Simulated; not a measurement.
# KF3Co, r2SCAN +U: a self-consistent calculation at fixed positions

Program: an electronic-structure code (development build), plane waves with its own PAW datasets. The cell is strained, with displaced atoms. It was generated, and needn't be a real material.

## Input

Lengths are in Å, energies in eV and positions fractional. Keys for the starting density, mixing and convergence are left out.

```yaml
crystal:
  lattice:
    - [4.005864, -0.1295, -0.031374]
    - [-0.1295, 4.099297, 0.017867]
    - [-0.031374, 0.017867, 4.293264]
  atoms:
    - { symbol: K, position: [0.996301, 0.985628, 0.00181] }
    - { symbol: F, position: [0.992647, 0.499467, 0.49749] }
    - { symbol: F, position: [0.50101, 0.014255, 0.500149] }
    - { symbol: F, position: [0.485324, 0.503077, 0.998507] }
    - { symbol: Co, position: [0.492699, 0.49597, 0.499839] }
kpoints:
  mp_grid: { grid: [5, 5, 4], shift: [0.5, 0.0, 0.5] }
magnetization:
  spin_polarized: true
scf:
  occupations: { method: fermi_dirac }
hamiltonian:
  pseudopotentials: { kind: paw }
  xc: r2scan
  hubbard:
    projectors: all-electron-ortho-atomic
    sites: [{ species: Co, l: d, u: 3.9, j: 0.73 }]
    double_counting: amf
basis:
  ecutwfc: 500
```

## Result

- Free energy: -9109.8593 eV per cell, -1821.9719 eV per atom (its zero depends on the PAW datasets)
- Energy extrapolated to zero smearing: -9109.8593 eV per cell
- Valence electrons: 47
- k-points at the start of the run: 50
- Spin: collinear
- Total spin moment of the cell: about -1.0 μB

Electrons near each atom are the smooth valence density's integral over a sphere (radii in Å: K 1.40, F 0.96, Co 1.39). The spheres may overlap, only waves up to 11 Å⁻¹ are summed, and the values aren't ionic charges. The spin moments are the program's own, from other spheres that don't overlap.

| Atom | Electrons | Spin moment, μB |
|---|---|---|
| K 1 | 7.82 | 0.00 |
| F 2 | 6.76 | 0.00 |
| F 3 | 6.76 | -0.02 |
| F 4 | 6.73 | -0.03 |
| Co 5 | 16.30 | -0.88 |

Eigenvalues of the Hubbard occupation matrices (spin up; spin down):

- Co 5 3d: 0.06 0.07 1.00 1.00 1.00; 0.06 0.99 1.00 1.00 1.00

Long-wave Fourier components of the smooth valence density, as its integral over the cell times exp(-iG·r), in electrons:

| h k l | d, Å | Re | Im |
|---|---|---|---|
| 0 0 1 | 4.293 | -13.9 | -0.12 |
| 0 1 0 | 4.093 | -13.9 | -0.24 |
| 1 0 0 | 3.999 | -13.8 | -0.74 |
| 0 1 1 | 2.974 | 11.8 | 1.38 |
| 1 -1 0 | 2.956 | 11.8 | -0.17 |
| 0 1 -1 | 2.951 | 11.7 | 1.38 |
| 1 0 -1 | 2.948 | 11.8 | 0.07 |
| 1 0 1 | 2.905 | 11.7 | -0.30 |
| 1 1 0 | 2.773 | 11.3 | 2.02 |
| 1 -1 -1 | 2.454 | 7.43 | 0.60 |
| 1 -1 1 | 2.416 | 7.29 | 0.71 |
| 1 1 -1 | 2.335 | 6.95 | -0.28 |
| 1 1 1 | 2.324 | 6.92 | -0.16 |
| 0 0 2 | 2.146 | 26.4 | 0.15 |

This state isn't known to be the ground state.
